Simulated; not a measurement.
# In8S11, a composed functional: a self-consistent calculation at fixed positions

Program: an electronic-structure code (development build), plane waves with its own PAW datasets. The cell is a crystal's, with a point defect. It was generated, and needn't be a real material.

## Input

Lengths are in Å, energies in eV and positions fractional. Keys for the starting density, mixing and convergence are left out.

```yaml
crystal:
  lattice:
    - [3.990248, 6.759227, 0.085115]
    - [-3.823818, 6.663139, 0.0439]
    - [-1.890851, 1.182694, 9.198728]
  atoms:
    - { symbol: In, position: [0.35534, 0.23643, 0.169867] }
    - { symbol: In, position: [0.335084, 0.822634, 0.172889] }
    - { symbol: In, position: [0.885541, 0.198701, 0.180898] }
    - { symbol: In, position: [0.795105, 0.776419, 0.16616] }
    - { symbol: S, position: [0.418919, 0.169804, 0.439447] }
    - { symbol: S, position: [0.417371, 0.660835, 0.474818] }
    - { symbol: S, position: [0.861714, 0.195235, 0.474426] }
    - { symbol: S, position: [0.924776, 0.634212, 0.434482] }
    - { symbol: S, position: [0.267302, 0.495285, 0.569569] }
    - { symbol: S, position: [0.728736, 0.488947, 0.577034] }
    - { symbol: S, position: [0.749536, 0.98041, 0.570846] }
    - { symbol: In, position: [0.114853, 0.181078, 0.73099] }
    - { symbol: In, position: [0.123927, 0.771086, 0.703106] }
    - { symbol: In, position: [0.579595, 0.319718, 0.686118] }
    - { symbol: In, position: [0.592637, 0.791432, 0.712343] }
    - { symbol: S, position: [0.982573, 0.99543, 0.999334] }
    - { symbol: S, position: [0.023294, 0.51985, 0.012745] }
    - { symbol: S, position: [0.483307, 0.004472, 0.036262] }
    - { symbol: S, position: [0.546775, 0.509975, 0.977336] }
kpoints:
  mp_grid: { grid: [3, 3, 2], shift: [0.0, 0.5, 0.0] }
magnetization:
  spin_polarized: false
scf:
  occupations: { method: cold, width: 0.0104 }
  lower_state_search: "off"
hamiltonian:
  pseudopotentials: { kind: paw }
  xc:
    exchange: { pbe: { weight: 1.0, kappa: 1.04, mu: 0.2504 } }
    correlation: lyp
total_charge: -1
basis:
  ecutwfc: 420
```

## Result

- Free energy: -55002.3221 eV per cell, -2894.8591 eV per atom (its zero depends on the PAW datasets)
- Energy extrapolated to zero smearing: -55002.3220 eV per cell
- Valence electrons: 171
- k-points at the start of the run: 10
- Spin: not polarised

Electrons near each atom are the smooth valence density's integral over a sphere (radii in Å: In 1.40, S 1.32). The spheres may overlap, only waves up to 11 Å⁻¹ are summed, and the values aren't ionic charges.

| Atom | Electrons |
|---|---|
| In 1 | 11.60 |
| In 2 | 11.48 |
| In 3 | 11.40 |
| In 4 | 11.49 |
| S 5 | 5.27 |
| S 6 | 5.45 |
| S 7 | 5.33 |
| S 8 | 5.26 |
| S 9 | 5.57 |
| S 10 | 5.64 |
| S 11 | 5.40 |
| In 12 | 11.32 |
| In 13 | 11.46 |
| In 14 | 11.81 |
| In 15 | 11.43 |
| S 16 | 5.30 |
| S 17 | 5.23 |
| S 18 | 5.65 |
| S 19 | 5.12 |

Long-wave Fourier components of the smooth valence density, as its integral over the cell times exp(-iG·r), in electrons:

| h k l | d, Å | Re | Im |
|---|---|---|---|
| 0 0 1 | 9.197 | -3.81 | 4.13 |
| 1 0 0 | 6.788 | -5.87 | 2.82 |
| 1 1 0 | 6.645 | 3.55 | -3.48 |
| 0 1 0 | 6.492 | 8.66 | 0.90 |
| 0 1 1 | 6.014 | 8.14 | -6.62 |
| 1 1 1 | 5.782 | -6.57 | 4.99 |
| 1 0 -1 | 5.756 | 3.09 | -3.23 |
| 1 0 1 | 5.208 | 5.12 | -6.73 |
| 1 1 -1 | 5.062 | -7.69 | -18.8 |
| 0 1 -1 | 4.797 | 12.7 | 9.16 |
| 0 0 2 | 4.598 | -17.6 | -54.5 |
| 0 1 2 | 4.256 | -11.6 | -7.91 |
| 1 1 2 | 4.055 | 1.54 | 8.35 |
| 1 0 -2 | 4.006 | -2.85 | 1.44 |

This state isn't known to be the ground state.
